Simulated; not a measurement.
# Se2Yb2, PBE: a self-consistent calculation at fixed positions

Program: an electronic-structure code (development build), plane waves with its own PAW datasets. The cell matches entry 1527370 of the Crystallography Open Database, at 1.050 times its volume per atom.

## Input

Lengths are in Å, energies in eV and positions fractional. Keys for the starting density, mixing and convergence are left out.

```yaml
crystal:
  lattice:
    - [0.0, 2.87612636, 2.87612636]
    - [2.87612636, 0.0, 2.87612636]
    - [5.75225272, 5.75225272, 0.0]
  atoms:
    - { symbol: Se, position: [0.5, 0.5, 0.25] }
    - { symbol: Se, position: [0.5, 0.5, 0.75] }
    - { symbol: Yb, position: [0.0, 0.0, 0.0] }
    - { symbol: Yb, position: [0.0, 0.0, 0.5] }
kpoints:
  mp_grid: { grid: [5, 5, 3], shift: [0.0, 0.0, 0.5] }
magnetization:
  spin_polarized: true
scf:
  occupations: { method: fermi_dirac }
hamiltonian:
  pseudopotentials: { kind: paw }
  xc: pbe
basis:
  ecutwfc: 420
```

## Result

- Free energy: -38535.9409 eV per cell, -9633.9852 eV per atom (its zero depends on the PAW datasets)
- Energy extrapolated to zero smearing: -38535.8814 eV per cell
- Valence electrons: 80
- k-points at the start of the run: 24
- Spin: collinear, with every site's spin moment under 0.01 μB

Electrons near each atom are the smooth valence density's integral over a sphere (radii in Å: Se 1.40, Yb 1.40). The spheres may overlap, only waves up to 11 Å⁻¹ are summed, and the values aren't ionic charges.

| Atom | Electrons |
|---|---|
| Se 1 | 15.21 |
| Se 2 | 15.21 |
| Yb 3 | 22.07 |
| Yb 4 | 22.07 |

Long-wave Fourier components of the smooth valence density, as its integral over the cell times exp(-iG·r), in electrons:

| h k l | d, Å | Re | Im |
|---|---|---|---|
| 0 0 2 | 3.321 | 11.5 | 0.00 |
| 0 1 0 | 3.321 | 11.5 | 0.00 |
| 1 0 0 | 3.321 | 11.5 | 0.00 |
| 1 1 2 | 3.321 | 11.5 | 0.00 |
| 0 1 2 | 2.876 | 53.4 | 0.00 |
| 1 0 2 | 2.876 | 53.4 | 0.00 |
| 1 1 0 | 2.876 | 53.4 | 0.00 |
| 0 1 -2 | 2.034 | 40.1 | 0.00 |
| 1 0 -2 | 2.034 | 40.1 | 0.00 |
| 1 1 4 | 2.034 | 40.1 | 0.00 |
| 1 -1 0 | 2.034 | 40.1 | 0.00 |
| 1 2 2 | 2.034 | 40.1 | 0.00 |
| 2 1 2 | 2.034 | 40.1 | 0.00 |
| 0 1 4 | 1.734 | 6.86 | 0.00 |

This state isn't known to be the ground state.
